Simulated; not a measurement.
# GdH2, r2SCAN +U: a self-consistent calculation at fixed positions

Program: an electronic-structure code (development build), plane waves with its own PAW datasets. The cell is a known structure type with other elements put in, then strained and with its atoms displaced. It was generated, and needn't be a real material.

## Input

Lengths are in Å, energies in eV and positions fractional. Keys for the starting density, mixing and convergence are left out.

```yaml
crystal:
  lattice:
    - [-1.963336, 2.115439, 2.357809]
    - [2.070028, -2.107538, 2.438334]
    - [1.916208, 2.06041, -2.351369]
  atoms:
    - { symbol: Gd, position: [0.925102, 0.021919, 0.944637] }
    - { symbol: H, position: [0.765149, 0.262931, 0.518119] }
    - { symbol: H, position: [0.235871, 0.710331, 0.531207] }
kpoints:
  mp_grid: { grid: [6, 6, 6], shift: [0.5, 0.0, 0.0] }
magnetization:
  spin_polarized: true
scf:
  occupations: { method: cold, width: 0.0641 }
hamiltonian:
  pseudopotentials: { kind: paw }
  xc: r2scan
  hubbard:
    projectors: all-electron-ortho-atomic
    sites: [{ species: Gd, l: f, u_eff: 2.52 }]
basis:
  ecutwfc: 500
```

## Result

- Free energy: -9379.7504 eV per cell, -3126.5835 eV per atom (its zero depends on the PAW datasets)
- Energy extrapolated to zero smearing: -9379.7504 eV per cell
- Valence electrons: 20
- k-points at the start of the run: 108
- Spin: collinear
- Total spin moment of the cell: about 7.5 μB

Electrons near each atom are the smooth valence density's integral over a sphere (radii in Å: Gd 1.40, H 0.66). The spheres may overlap, only waves up to 11 Å⁻¹ are summed, and the values aren't ionic charges. The spin moments are the program's own, from other spheres that don't overlap.

| Atom | Electrons | Spin moment, μB |
|---|---|---|
| Gd 1 | 15.67 | 6.89 |
| H 2 | 0.69 | -0.01 |
| H 3 | 0.69 | -0.01 |

Eigenvalues of the Hubbard occupation matrices (spin up; spin down):

- Gd 1 4f: 1.00 1.00 1.00 1.00 1.00 1.00 1.00; 0.00 0.00 0.00 0.00 0.00 0.00 0.01

Long-wave Fourier components of the smooth valence density, as the integral over the cell of the density times exp(-iG·r), in electrons:

| h k l | d, Å | Re | Im |
|---|---|---|---|
| 1 0 0 | 3.154 | 9.74 | 4.90 |
| 0 1 -1 | 3.142 | 9.81 | -4.95 |
| 0 1 0 | 3.132 | 10.4 | -1.49 |
| 1 0 -1 | 2.999 | 10.0 | 1.24 |
| 1 -1 0 | 2.916 | 6.81 | 5.95 |
| 0 0 1 | 2.849 | 7.86 | 3.62 |
| 1 1 -1 | 2.396 | 7.15 | -0.41 |
| 1 -1 1 | 2.087 | 5.07 | 5.40 |
| 1 -1 -1 | 1.991 | 7.24 | 1.72 |
| 0 2 -1 | 1.879 | 5.59 | -3.16 |
| 1 1 0 | 1.866 | 6.36 | 1.96 |
| 2 0 -1 | 1.825 | 5.45 | 3.22 |
| 1 1 -2 | 1.804 | 5.83 | -1.64 |
| 1 -2 1 | 1.750 | 2.21 | 4.63 |

This state isn't known to be the ground state.
